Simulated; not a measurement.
# BaGaCu2S4, PBE: a self-consistent calculation at fixed positions

Program: an electronic-structure code (development build), plane waves with its own PAW datasets. The cell is a known structure type with other elements put in, then strained and with its atoms displaced. It was generated, and needn't be a real material.

## Input

Lengths are in Å, energies in eV and positions fractional. Keys for the starting density, mixing and convergence are left out.

```yaml
crystal:
  lattice:
    - [-3.560614, 3.745965, 3.256811]
    - [3.427931, -3.860626, 3.254632]
    - [3.561041, 3.861001, -3.3926]
  atoms:
    - { symbol: Ba, position: [0.978103, 0.957015, 0.980761] }
    - { symbol: Ga, position: [0.48448, 0.961479, 0.477587] }
    - { symbol: Cu, position: [0.187172, 0.495368, 0.698587] }
    - { symbol: Cu, position: [0.799332, 0.519578, 0.321446] }
    - { symbol: S, position: [0.522398, 0.374325, 0.546806] }
    - { symbol: S, position: [0.845649, 0.978289, 0.479775] }
    - { symbol: S, position: [0.475598, 0.981237, 0.860411] }
    - { symbol: S, position: [0.158555, 0.629828, 0.138391] }
kpoints:
  mp_grid: { grid: [4, 4, 4], shift: [0.5, 0.5, 0.5] }
magnetization:
  spin_polarized: false
scf:
  occupations: { method: fermi_dirac, width: 0.0123 }
  lower_state_search: "off"
hamiltonian:
  pseudopotentials: { kind: paw }
  xc: pbe
basis:
  ecutwfc: 420
```

## Result

- Free energy: -26596.1593 eV per cell, -3324.5199 eV per atom (its zero depends on the PAW datasets)
- Energy extrapolated to zero smearing: -26596.1578 eV per cell
- Valence electrons: 85
- k-points at the start of the run: 32
- Spin: not polarised

Electrons near each atom are the smooth valence density's integral over a sphere (radii in Å: Ba 1.40, Ga 1.40, Cu 1.40, S 1.32). The spheres may overlap, only waves up to 11 Å⁻¹ are summed, and the values aren't ionic charges.

| Atom | Electrons |
|---|---|
| Ba 1 | 7.41 |
| Ga 2 | 12.80 |
| Cu 3 | 18.28 |
| Cu 4 | 18.14 |
| S 5 | 5.33 |
| S 6 | 5.44 |
| S 7 | 5.32 |
| S 8 | 5.56 |

Long-wave Fourier components of the smooth valence density, as its integral over the cell times exp(-iG·r), in electrons:

| h k l | d, Å | Re | Im |
|---|---|---|---|
| 1 -1 0 | 5.146 | -17.1 | 0.26 |
| 0 0 1 | 5.141 | -20.4 | 0.83 |
| 0 1 -1 | 5.032 | 2.16 | 0.62 |
| 1 0 0 | 4.858 | 3.13 | 0.16 |
| 1 0 -1 | 4.858 | -13.8 | -4.18 |
| 0 1 0 | 4.668 | -14.4 | 7.01 |
| 1 -1 1 | 3.802 | -17.4 | 0.00 |
| 1 -1 -1 | 3.492 | 33.9 | 0.99 |
| 1 1 -1 | 3.252 | 35.2 | 3.93 |
| 0 1 -2 | 3.032 | 35.2 | -6.32 |
| 1 -2 1 | 2.986 | 33.9 | -8.13 |
| 2 -1 0 | 2.957 | 35.1 | 10.3 |
| 1 0 1 | 2.911 | 32.0 | -5.35 |
| 1 0 -2 | 2.911 | 7.58 | 8.14 |

This state isn't known to be the ground state.
